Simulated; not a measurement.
# Au4Er2Si4, BLYP: a self-consistent calculation at fixed positions

Program: an electronic-structure code (development build), plane waves with its own PAW datasets. The cell is disordered. It was generated, and needn't be a real material.

## Input

Lengths are in Å, energies in eV and positions fractional. Keys for the starting density, mixing and convergence are left out.

```yaml
crystal:
  lattice:
    - [6.294029, -0.484736, -1.395166]
    - [0.124672, 5.543388, 0.715173]
    - [0.041375, -0.34933, 5.572855]
  atoms:
    - { symbol: Au, position: [0.636141, 0.78834, 0.777137] }
    - { symbol: Au, position: [0.465398, 0.001894, 0.136025] }
    - { symbol: Au, position: [0.852361, 0.215914, 0.797903] }
    - { symbol: Au, position: [0.243763, 0.17697, 0.7239] }
    - { symbol: Er, position: [0.094133, 0.689498, 0.912026] }
    - { symbol: Er, position: [0.902062, 0.914769, 0.361563] }
    - { symbol: Si, position: [0.534236, 0.402619, 0.539379] }
    - { symbol: Si, position: [0.138447, 0.350313, 0.30219] }
    - { symbol: Si, position: [0.762959, 0.465211, 0.149451] }
    - { symbol: Si, position: [0.290557, 0.701958, 0.495913] }
kpoints:
  mp_grid: { grid: [3, 3, 4], shift: [0.5, 0.5, 0.0] }
magnetization:
  spin_polarized: false
scf:
  occupations: { method: fermi_dirac }
  lower_state_search: "off"
hamiltonian:
  pseudopotentials: { kind: paw }
  xc: blyp
basis:
  ecutwfc: 420
```

## Result

- Free energy: -79479.3867 eV per cell, -7947.9387 eV per atom (its zero depends on the PAW datasets)
- Energy extrapolated to zero smearing: -79478.8391 eV per cell
- Valence electrons: 136
- k-points at the start of the run: 19
- Spin: not polarised

Electrons near each atom are the smooth valence density's integral over a sphere (radii in Å: Au 1.40, Er 1.40, Si 1.40). The spheres may overlap, only waves up to 11 Å⁻¹ are summed, and the values aren't ionic charges.

| Atom | Electrons |
|---|---|
| Au 1 | 18.02 |
| Au 2 | 17.88 |
| Au 3 | 18.01 |
| Au 4 | 18.06 |
| Er 5 | 20.16 |
| Er 6 | 20.14 |
| Si 7 | 3.40 |
| Si 8 | 3.52 |
| Si 9 | 3.23 |
| Si 10 | 3.57 |

Long-wave Fourier components of the smooth valence density, as its integral over the cell times exp(-iG·r), in electrons:

| h k l | d, Å | Re | Im |
|---|---|---|---|
| 1 0 0 | 6.315 | 14.0 | 4.53 |
| 0 1 0 | 5.566 | 32.8 | 10.7 |
| 0 0 1 | 5.460 | 14.9 | 26.5 |
| 1 0 -1 | 4.610 | -5.94 | -10.8 |
| 1 -1 0 | 4.325 | 0.33 | 5.09 |
| 1 1 0 | 4.040 | -13.9 | 8.58 |
| 0 1 1 | 4.000 | 5.46 | -2.92 |
| 0 1 -1 | 3.802 | -12.5 | 17.6 |
| 1 0 1 | 3.775 | -0.67 | -0.71 |
| 1 -1 -1 | 3.724 | -23.0 | -8.54 |
| 1 1 -1 | 3.399 | -25.1 | 2.35 |
| 2 0 0 | 3.158 | 3.06 | 3.12 |
| 1 -1 1 | 3.133 | -40.9 | -3.84 |
| 1 1 1 | 3.116 | 7.88 | -3.96 |

This state isn't known to be the ground state.
